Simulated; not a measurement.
# Ir2Si2Zn, PBE: a self-consistent calculation at fixed positions

Program: an electronic-structure code (development build), plane waves with its own PAW datasets. The cell is a known structure type with other elements put in, then strained and with its atoms displaced. It was generated, and needn't be a real material.

## Input

Lengths are in Å, energies in eV and positions fractional. Keys for the starting density, mixing and convergence are left out.

```yaml
crystal:
  lattice:
    - [0.00426, 3.171944, 0.014969]
    - [3.177065, 0.00426, -0.048344]
    - [1.693619, 1.556222, -6.933285]
  atoms:
    - { symbol: Ir, position: [0.318861, 0.390756, 0.278642] }
    - { symbol: Ir, position: [0.687666, 0.597234, 0.743715] }
    - { symbol: Si, position: [0.717684, 0.255945, 0.505552] }
    - { symbol: Si, position: [0.24882, 0.791752, 0.482732] }
    - { symbol: Zn, position: [0.964678, 0.02799, 0.98808] }
kpoints:
  mp_grid: { grid: [6, 6, 3], shift: [0.5, 0.5, 0.5] }
magnetization:
  spin_polarized: false
scf:
  occupations: { method: fermi_dirac }
  lower_state_search: "off"
hamiltonian:
  pseudopotentials: { kind: paw }
  xc: pbe
basis:
  ecutwfc: 420
```

## Result

- Free energy: -28459.4420 eV per cell, -5691.8884 eV per atom (its zero depends on the PAW datasets)
- Energy extrapolated to zero smearing: -28459.4014 eV per cell
- Valence electrons: 54
- k-points at the start of the run: 54
- Spin: not polarised

Electrons near each atom are the smooth valence density's integral over a sphere (radii in Å: Ir 1.40, Si 1.40, Zn 1.40). The spheres may overlap, only waves up to 11 Å⁻¹ are summed, and the values aren't ionic charges.

| Atom | Electrons |
|---|---|
| Ir 1 | 16.72 |
| Ir 2 | 16.33 |
| Si 3 | 5.35 |
| Si 4 | 5.61 |
| Zn 5 | 11.24 |

Long-wave Fourier components of the smooth valence density, as its integral over the cell times exp(-iG·r), in electrons:

| h k l | d, Å | Re | Im |
|---|---|---|---|
| 0 0 1 | 6.914 | 1.38 | 0.84 |
| 0 0 2 | 3.457 | -9.79 | 4.75 |
| 0 1 1 | 3.116 | -2.09 | -0.51 |
| 1 0 0 | 3.098 | 0.00 | 2.03 |
| 1 0 1 | 3.085 | -9.42 | 4.17 |
| 0 1 0 | 3.075 | -7.53 | -2.20 |
| 0 1 2 | 2.653 | 23.6 | -1.84 |
| 1 0 -1 | 2.624 | 24.4 | 2.00 |
| 1 0 2 | 2.602 | 17.3 | 1.18 |
| 0 1 -1 | 2.579 | 18.8 | -0.58 |
| 0 0 3 | 2.305 | 11.3 | 0.41 |
| 1 1 1 | 2.248 | 20.0 | 0.13 |
| 1 -1 0 | 2.241 | 17.8 | 1.83 |
| 1 -1 -1 | 2.150 | -0.78 | 2.18 |

This state isn't known to be the ground state.
